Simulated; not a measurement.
# Ga3Ni2Y2, r2SCAN +U: a self-consistent calculation at fixed positions

Program: an electronic-structure code (development build), plane waves with its own PAW datasets. The cell is a crystal's, with a point defect. It was generated, and needn't be a real material.

## Input

Lengths are in Å, energies in eV and positions fractional. Keys for the starting density, mixing and convergence are left out.

```yaml
crystal:
  lattice:
    - [4.077805, -0.006075, -0.024362]
    - [2.046291, -4.925038, -0.00245]
    - [0.03904, 0.01282, -6.483746]
  atoms:
    - { symbol: Ga, position: [0.37114, 0.290823, 0.948884] }
    - { symbol: Ga, position: [0.675847, 0.708808, 0.449741] }
    - { symbol: Ga, position: [0.338868, 0.253083, 0.542845] }
    - { symbol: Ni, position: [0.765481, 0.460229, 0.754446] }
    - { symbol: Ni, position: [0.21954, 0.574265, 0.251082] }
    - { symbol: "Y", position: [0.083866, 0.87937, 0.741656] }
    - { symbol: "Y", position: [0.906244, 0.162124, 0.238427] }
kpoints:
  mp_grid: { grid: [5, 4, 3], shift: [0.5, 0.5, 0.5] }
magnetization:
  spin_polarized: false
scf:
  occupations: { method: cold, width: 0.294 }
  lower_state_search: "off"
hamiltonian:
  pseudopotentials: { kind: paw }
  xc: r2scan
  hubbard:
    projectors: all-electron-ortho-atomic
    sites: [{ species: Ni, l: d, u_eff: 6.12 }]
basis:
  ecutwfc: 500
```

## Result

- Free energy: -30777.9367 eV per cell, -4396.8481 eV per atom (its zero depends on the PAW datasets)
- Energy extrapolated to zero smearing: -30777.9323 eV per cell
- Valence electrons: 97
- k-points at the start of the run: 30
- Spin: not polarised

Electrons near each atom are the smooth valence density's integral over a sphere (radii in Å: Ga 1.40, Ni 1.38, Y 1.40). The spheres may overlap, only waves up to 11 Å⁻¹ are summed, and the values aren't ionic charges.

| Atom | Electrons |
|---|---|
| Ga 1 | 12.29 |
| Ga 2 | 12.25 |
| Ga 3 | 12.26 |
| Ni 4 | 17.86 |
| Ni 5 | 17.84 |
| Y 6 | 8.88 |
| Y 7 | 8.90 |

Eigenvalues of the Hubbard occupation matrices (for one spin):

- Ni 4 3d: 0.86 0.89 0.92 0.93 0.94
- Ni 5 3d: 0.86 0.91 0.91 0.93 0.94

Long-wave Fourier components of the smooth valence density, as its integral over the cell times exp(-iG·r), in electrons:

| h k l | d, Å | Re | Im |
|---|---|---|---|
| 0 0 1 | 6.483 | -10.9 | 3.20 |
| 0 1 0 | 4.922 | -26.1 | -9.23 |
| 0 1 -1 | 3.928 | -9.39 | -10.1 |
| 0 1 1 | 3.913 | 9.07 | -9.71 |
| 1 1 0 | 3.771 | -2.81 | 5.78 |
| 1 0 0 | 3.763 | -1.61 | -6.31 |
| 1 1 1 | 3.273 | 28.1 | 5.13 |
| 1 0 1 | 3.273 | -12.6 | -9.12 |
| 1 1 -1 | 3.246 | -8.60 | 10.7 |
| 0 0 2 | 3.242 | -16.3 | 5.93 |
| 1 0 -1 | 3.237 | 18.0 | -2.68 |
| 0 1 -2 | 2.712 | 19.3 | -5.20 |
| 0 1 2 | 2.702 | 10.5 | -13.2 |
| 1 2 0 | 2.560 | 8.80 | 6.23 |

This state isn't known to be the ground state.
